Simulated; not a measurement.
# Hf2Si2Se2, PBE: a self-consistent calculation at fixed positions

Program: an electronic-structure code (development build), plane waves with its own PAW datasets. The cell is strained, with displaced atoms. It was generated, and needn't be a real material.

## Input

Lengths are in Å, energies in eV and positions fractional. Keys for the starting density, mixing and convergence are left out.

```yaml
crystal:
  lattice:
    - [3.517222, -0.009301, 0.06287]
    - [-0.009301, 3.710995, -0.024965]
    - [0.144098, -0.057219, 8.355179]
  atoms:
    - { symbol: Hf, position: [0.957267, 0.489338, 0.26996] }
    - { symbol: Hf, position: [0.481709, 0.018226, 0.740969] }
    - { symbol: Si, position: [0.065042, 0.951048, 0.013079] }
    - { symbol: Si, position: [0.508711, 0.492686, 0.002564] }
    - { symbol: Se, position: [0.971328, 0.526439, 0.608335] }
    - { symbol: Se, position: [0.581994, 0.028768, 0.365659] }
kpoints:
  mp_grid: { grid: [5, 5, 2], shift: [0.5, 0.0, 0.5] }
magnetization:
  spin_polarized: false
scf:
  occupations: { method: fermi_dirac }
  lower_state_search: "off"
hamiltonian:
  pseudopotentials: { kind: paw }
  xc: pbe
basis:
  ecutwfc: 420
```

## Result

- Free energy: -43656.5405 eV per cell, -7276.0901 eV per atom (its zero depends on the PAW datasets)
- Energy extrapolated to zero smearing: -43656.5292 eV per cell
- Valence electrons: 92
- k-points at the start of the run: 25
- Spin: not polarised

Electrons near each atom are the smooth valence density's integral over a sphere (radii in Å: Hf 1.40, Si 1.40, Se 1.40). The spheres may overlap, only waves up to 11 Å⁻¹ are summed, and the values aren't ionic charges.

| Atom | Electrons |
|---|---|
| Hf 1 | 24.28 |
| Hf 2 | 23.94 |
| Si 3 | 3.57 |
| Si 4 | 3.56 |
| Se 5 | 15.21 |
| Se 6 | 15.47 |

Long-wave Fourier components of the smooth valence density, as its integral over the cell times exp(-iG·r), in electrons:

| h k l | d, Å | Re | Im |
|---|---|---|---|
| 0 0 1 | 8.351 | -19.3 | -1.97 |
| 0 0 2 | 4.175 | -35.2 | 2.59 |
| 0 1 0 | 3.711 | -0.23 | -3.28 |
| 1 0 0 | 3.516 | 0.72 | 10.4 |
| 0 1 -1 | 3.408 | 4.44 | -20.6 |
| 0 1 1 | 3.374 | 0.63 | 21.6 |
| 1 0 1 | 3.282 | 6.46 | -27.6 |
| 1 0 -1 | 3.200 | -13.2 | 14.6 |
| 0 1 -2 | 2.792 | -7.39 | -10.5 |
| 0 0 3 | 2.784 | 23.5 | 2.20 |
| 0 1 2 | 2.755 | 0.02 | 17.8 |
| 1 0 2 | 2.737 | -0.69 | -16.0 |
| 1 0 -2 | 2.644 | 8.24 | 9.97 |
| 1 -1 0 | 2.558 | -47.5 | -7.19 |

This state isn't known to be the ground state.
